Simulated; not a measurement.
# Pb3Tb, a composed functional: a self-consistent calculation at fixed positions

Program: an electronic-structure code (development build), plane waves with its own PAW datasets. The cell is a known structure type with other elements put in, at an estimated volume. It was generated, and needn't be a real material.

## Input

Lengths are in Å, energies in eV and positions fractional. Keys for the starting density, mixing and convergence are left out.

```yaml
crystal:
  lattice:
    - [4.876543, 0.0, 0.0]
    - [0.0, 4.876543, 0.0]
    - [0.0, 0.0, 4.876543]
  atoms:
    - { symbol: Pb, position: [0.0, 0.5, 0.5] }
    - { symbol: Pb, position: [0.5, 0.0, 0.5] }
    - { symbol: Pb, position: [0.5, 0.5, 0.0] }
    - { symbol: Tb, position: [0.0, 0.0, 0.0] }
kpoints:
  mp_grid: { grid: [2, 2, 2], shift: [0, 0, 0] }
magnetization:
  spin_polarized: false
scf:
  occupations: { method: fermi_dirac }
hamiltonian:
  pseudopotentials: { kind: paw }
  xc:
    exchange: hjs_pbesol
    correlation: pbesol
    exx: { coeff: 0.197, omega: 0.216 }
basis:
  ecutwfc: 420
```

## Result

The hybrid ran on the mesh above. Its free energy and density were then corrected to a 4×4×4 mesh, by adding the change that a PBEsol run showed between the two meshes.

- Free energy: -45220.0203 eV per cell, -11305.0051 eV per atom (its zero depends on the PAW datasets)
- Valence electrons: 61
- Spin: not polarised

Electrons near each atom are the smooth valence density's integral over a sphere (radii in Å: Pb 1.40, Tb 1.40). The spheres may overlap, only waves up to 11 Å⁻¹ are summed, and the values aren't ionic charges.

| Atom | Electrons |
|---|---|
| Pb 1 | 12.05 |
| Pb 2 | 12.05 |
| Pb 3 | 12.05 |
| Tb 4 | 16.69 |

Long-wave Fourier components of the smooth valence density, as its integral over the cell times exp(-iG·r), in electrons:

| h k l | d, Å | Re | Im |
|---|---|---|---|
| 0 0 1 | 4.877 | 4.43 | 0.00 |
| 0 1 0 | 4.877 | 4.43 | 0.00 |
| 1 0 0 | 4.877 | 4.43 | 0.00 |
| 0 1 1 | 3.448 | 4.09 | 0.00 |
| 0 1 -1 | 3.448 | 4.09 | 0.00 |
| 1 0 1 | 3.448 | 4.09 | 0.00 |
| 1 0 -1 | 3.448 | 4.09 | 0.00 |
| 1 1 0 | 3.448 | 4.09 | 0.00 |
| 1 -1 0 | 3.448 | 4.09 | 0.00 |
| 1 1 1 | 2.816 | 31.9 | 0.00 |
| 1 1 -1 | 2.816 | 31.9 | 0.00 |
| 1 -1 1 | 2.816 | 31.9 | 0.00 |
| 1 -1 -1 | 2.816 | 31.9 | 0.00 |
| 0 0 2 | 2.438 | 27.1 | 0.00 |

A later search on this cell and these settings reached a state 57 meV per atom lower, so the state above isn't the ground state.
